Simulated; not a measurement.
# Zn4La2, a composed functional: a self-consistent calculation at fixed positions

Program: an electronic-structure code (development build), plane waves with its own PAW datasets. The cell is a known structure type with other elements put in, then strained and with its atoms displaced. It was generated, and needn't be a real material.

## Input

Lengths are in Å, energies in eV and positions fractional. Keys for the starting density, mixing and convergence are left out.

```yaml
crystal:
  lattice:
    - [2.322466, 3.851882, 0.054048]
    - [-2.261907, 3.816919, 0.041729]
    - [0.019143, 0.085929, 6.926342]
  atoms:
    - { symbol: Zn, position: [0.330784, 0.334884, 0.056539] }
    - { symbol: Zn, position: [0.66148, 0.689415, 0.53203] }
    - { symbol: Zn, position: [0.330248, 0.331964, 0.459874] }
    - { symbol: Zn, position: [0.664896, 0.675965, 0.970095] }
    - { symbol: La, position: [0.002894, 0.998309, 0.25446] }
    - { symbol: La, position: [0.008883, 0.012977, 0.756173] }
kpoints:
  mp_grid: { grid: [5, 5, 3], shift: [0.0, 0.5, 0.0] }
magnetization:
  spin_polarized: false
scf:
  occupations: { method: methfessel_paxton, width: 0.0651 }
  lower_state_search: "off"
hamiltonian:
  pseudopotentials: { kind: paw }
  xc: { exchange: r2scan, correlation: pbesol }
basis:
  ecutwfc: 500
```

## Result

- Free energy: -25873.6292 eV per cell, -4312.2715 eV per atom (its zero depends on the PAW datasets)
- Energy extrapolated to zero smearing: -25873.6289 eV per cell
- Valence electrons: 70
- k-points at the start of the run: 38
- Spin: not polarised

Electrons near each atom are the smooth valence density's integral over a sphere (radii in Å: Zn 1.40, La 1.40). The spheres may overlap, only waves up to 11 Å⁻¹ are summed, and the values aren't ionic charges.

| Atom | Electrons |
|---|---|
| Zn 1 | 11.46 |
| Zn 2 | 11.45 |
| Zn 3 | 11.48 |
| Zn 4 | 11.44 |
| La 5 | 8.36 |
| La 6 | 8.32 |

Long-wave Fourier components of the smooth valence density, as its integral over the cell times exp(-iG·r), in electrons:

| h k l | d, Å | Re | Im |
|---|---|---|---|
| 0 0 1 | 6.925 | -0.22 | -2.37 |
| 1 0 0 | 3.961 | -7.63 | -0.85 |
| 0 1 0 | 3.908 | -5.97 | 0.46 |
| 1 1 0 | 3.833 | -9.37 | -0.18 |
| 1 0 1 | 3.464 | -7.36 | 1.16 |
| 0 0 2 | 3.462 | 21.9 | -1.10 |
| 0 1 1 | 3.415 | -8.15 | 1.27 |
| 1 0 -1 | 3.413 | 7.95 | -0.41 |
| 0 1 -1 | 3.391 | 6.85 | -1.24 |
| 1 1 1 | 3.389 | 8.99 | 0.22 |
| 1 1 -1 | 3.319 | -7.31 | -1.23 |
| 1 0 2 | 2.630 | -20.8 | 2.62 |
| 0 1 2 | 2.602 | -19.0 | 3.30 |
| 1 1 2 | 2.602 | -19.5 | 0.70 |

This state isn't known to be the ground state.
